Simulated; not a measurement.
# Cr2F4, PBE +U: a self-consistent calculation at fixed positions

Program: an electronic-structure code (development build), plane waves with its own PAW datasets. The cell is a known structure type with other elements put in, at an estimated volume. It was generated, and needn't be a real material.

## Input

Lengths are in Å, energies in eV and positions fractional. Keys for the starting density, mixing and convergence are left out.

```yaml
crystal:
  lattice:
    - [4.96588498, 0.0, 0.0]
    - [0.0, 4.96588498, 0.0]
    - [0.0, 0.0, 3.26433282]
  atoms:
    - { symbol: Cr, position: [0.0, 0.0, 0.0], spin: 4.0 }
    - { symbol: Cr, position: [0.5, 0.5, 0.5], spin: 4.0 }
    - { symbol: F, position: [0.304, 0.304, 0.0] }
    - { symbol: F, position: [0.696, 0.696, 0.0] }
    - { symbol: F, position: [0.804, 0.196, 0.5] }
    - { symbol: F, position: [0.196, 0.804, 0.5] }
kpoints:
  mp_grid: { grid: [4, 4, 6], shift: [0.5, 0.5, 0.5] }
magnetization:
  spin_polarized: true
scf:
  occupations: { method: fermi_dirac }
hamiltonian:
  pseudopotentials: { kind: paw }
  xc: pbe
  hubbard:
    projectors: all-electron-ortho-atomic
    sites: [{ species: Cr, l: d, u_eff: 3.74 }]
basis:
  ecutwfc: 420
```

## Result

- Free energy: -9988.5541 eV per cell, -1664.7590 eV per atom (its zero depends on the PAW datasets)
- Energy extrapolated to zero smearing: -9988.5540 eV per cell
- Valence electrons: 56
- k-points at the start of the run: 9
- Spin: collinear
- Total spin moment of the cell: about 8.0 μB

Electrons near each atom are the smooth valence density's integral over a sphere (radii in Å: Cr 1.40, F 0.96). The spheres may overlap, only waves up to 11 Å⁻¹ are summed, and the values aren't ionic charges. The spin moments are the program's own, from other spheres that don't overlap.

| Atom | Electrons | Spin moment, μB |
|---|---|---|
| Cr 1 | 13.02 | 3.29 |
| Cr 2 | 13.02 | 3.29 |
| F 3 | 6.73 | 0.03 |
| F 4 | 6.73 | 0.03 |
| F 5 | 6.73 | 0.03 |
| F 6 | 6.73 | 0.03 |

Long-wave Fourier components of the smooth valence density, as the integral over the cell of the density times exp(-iG·r), in electrons:

| h k l | d, Å | Re | Im |
|---|---|---|---|
| 1 1 0 | 3.511 | 22.9 | 0.00 |
| 1 -1 0 | 3.511 | 22.9 | 0.00 |
| 0 1 1 | 2.728 | 10.6 | 0.00 |
| 0 1 -1 | 2.728 | 10.6 | 0.00 |
| 1 0 1 | 2.728 | 10.6 | 0.00 |
| 1 0 -1 | 2.728 | 10.6 | 0.00 |
| 0 2 0 | 2.483 | 1.34 | 0.00 |
| 2 0 0 | 2.483 | 1.34 | 0.00 |
| 1 1 1 | 2.391 | -16.8 | 0.00 |
| 1 1 -1 | 2.391 | -16.8 | 0.00 |
| 1 -1 1 | 2.391 | 16.8 | 0.00 |
| 1 -1 -1 | 2.391 | 16.8 | 0.00 |
| 1 2 0 | 2.221 | 10.7 | 0.00 |
| 1 -2 0 | 2.221 | -10.7 | 0.00 |

This state isn't known to be the ground state.
